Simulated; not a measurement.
# Tl10B4Si2, r2SCAN: a self-consistent calculation at fixed positions

Program: an electronic-structure code (development build), plane waves with its own PAW datasets. The cell is a known structure type with other elements put in, at an estimated volume. It was generated, and needn't be a real material.

## Input

Lengths are in Å, energies in eV and positions fractional. Keys for the starting density, mixing and convergence are left out.

```yaml
crystal:
  lattice:
    - [0.0, 7.060885, 0.0]
    - [7.060885, 0.0, 0.0]
    - [3.530442, 3.530442, -6.490492]
  atoms:
    - { symbol: Tl, position: [0.8041, 0.3041, 0.7224] }
    - { symbol: Tl, position: [0.3041, 0.4735, 0.7224] }
    - { symbol: Tl, position: [0.4735, 0.9735, 0.7224] }
    - { symbol: Tl, position: [0.9735, 0.8041, 0.7224] }
    - { symbol: Tl, position: [0.6959, 0.5265, 0.2776] }
    - { symbol: Tl, position: [0.1959, 0.6959, 0.2776] }
    - { symbol: Tl, position: [0.0265, 0.1959, 0.2776] }
    - { symbol: Tl, position: [0.5265, 0.0265, 0.2776] }
    - { symbol: Tl, position: [0.0, 0.0, 0.0] }
    - { symbol: Tl, position: [0.5, 0.5, 0.0] }
    - { symbol: B, position: [0.875, 0.375, 0.0] }
    - { symbol: B, position: [0.375, 0.125, 0.0] }
    - { symbol: B, position: [0.125, 0.625, 0.0] }
    - { symbol: B, position: [0.625, 0.875, 0.0] }
    - { symbol: Si, position: [0.25, 0.25, 0.5] }
    - { symbol: Si, position: [0.75, 0.75, 0.5] }
kpoints:
  mp_grid: { grid: [3, 3, 3], shift: [0.0, 0.0, 0.5] }
magnetization:
  spin_polarized: false
scf:
  occupations: { method: fermi_dirac }
  lower_state_search: "off"
hamiltonian:
  pseudopotentials: { kind: paw }
  xc: r2scan
basis:
  ecutwfc: 500
```

## Result

- Free energy: -116474.6823 eV per cell, -7279.6676 eV per atom (its zero depends on the PAW datasets)
- Energy extrapolated to zero smearing: -116474.5700 eV per cell
- Valence electrons: 150
- k-points at the start of the run: 6
- Spin: not polarised

Electrons near each atom are the smooth valence density's integral over a sphere (radii in Å: Tl 1.40, B 1.15, Si 1.40). The spheres may overlap, only waves up to 11 Å⁻¹ are summed, and the values aren't ionic charges.

| Atom | Electrons |
|---|---|
| Tl 1 | 11.33 |
| Tl 2 | 11.33 |
| Tl 3 | 11.33 |
| Tl 4 | 11.33 |
| Tl 5 | 11.33 |
| Tl 6 | 11.33 |
| Tl 7 | 11.33 |
| Tl 8 | 11.33 |
| Tl 9 | 11.37 |
| Tl 10 | 11.37 |
| B 11 | 2.30 |
| B 12 | 2.30 |
| B 13 | 2.30 |
| B 14 | 2.30 |
| Si 15 | 3.01 |
| Si 16 | 3.01 |

Long-wave Fourier components of the smooth valence density, as its integral over the cell times exp(-iG·r), in electrons:

| h k l | d, Å | Re | Im |
|---|---|---|---|
| 0 0 1 | 6.490 | 10.9 | 0.00 |
| 1 1 0 | 3.957 | 13.2 | 0.00 |
| 1 1 2 | 3.957 | 13.2 | 0.00 |
| 1 -1 1 | 3.957 | 13.2 | 0.00 |
| 1 -1 -1 | 3.957 | 13.2 | 0.00 |
| 0 2 1 | 3.530 | -12.2 | 0.00 |
| 2 0 1 | 3.530 | -12.2 | 0.00 |
| 0 0 2 | 3.245 | -32.9 | 0.00 |
| 0 2 0 | 3.101 | 16.9 | 0.00 |
| 0 2 2 | 3.101 | 16.9 | 0.00 |
| 2 0 0 | 3.101 | 16.9 | 0.00 |
| 2 0 2 | 3.101 | 16.9 | 0.00 |
| 1 2 2 | 3.068 | 23.6 | 0.00 |
| 1 -2 0 | 3.068 | -23.6 | 0.00 |

This state isn't known to be the ground state.
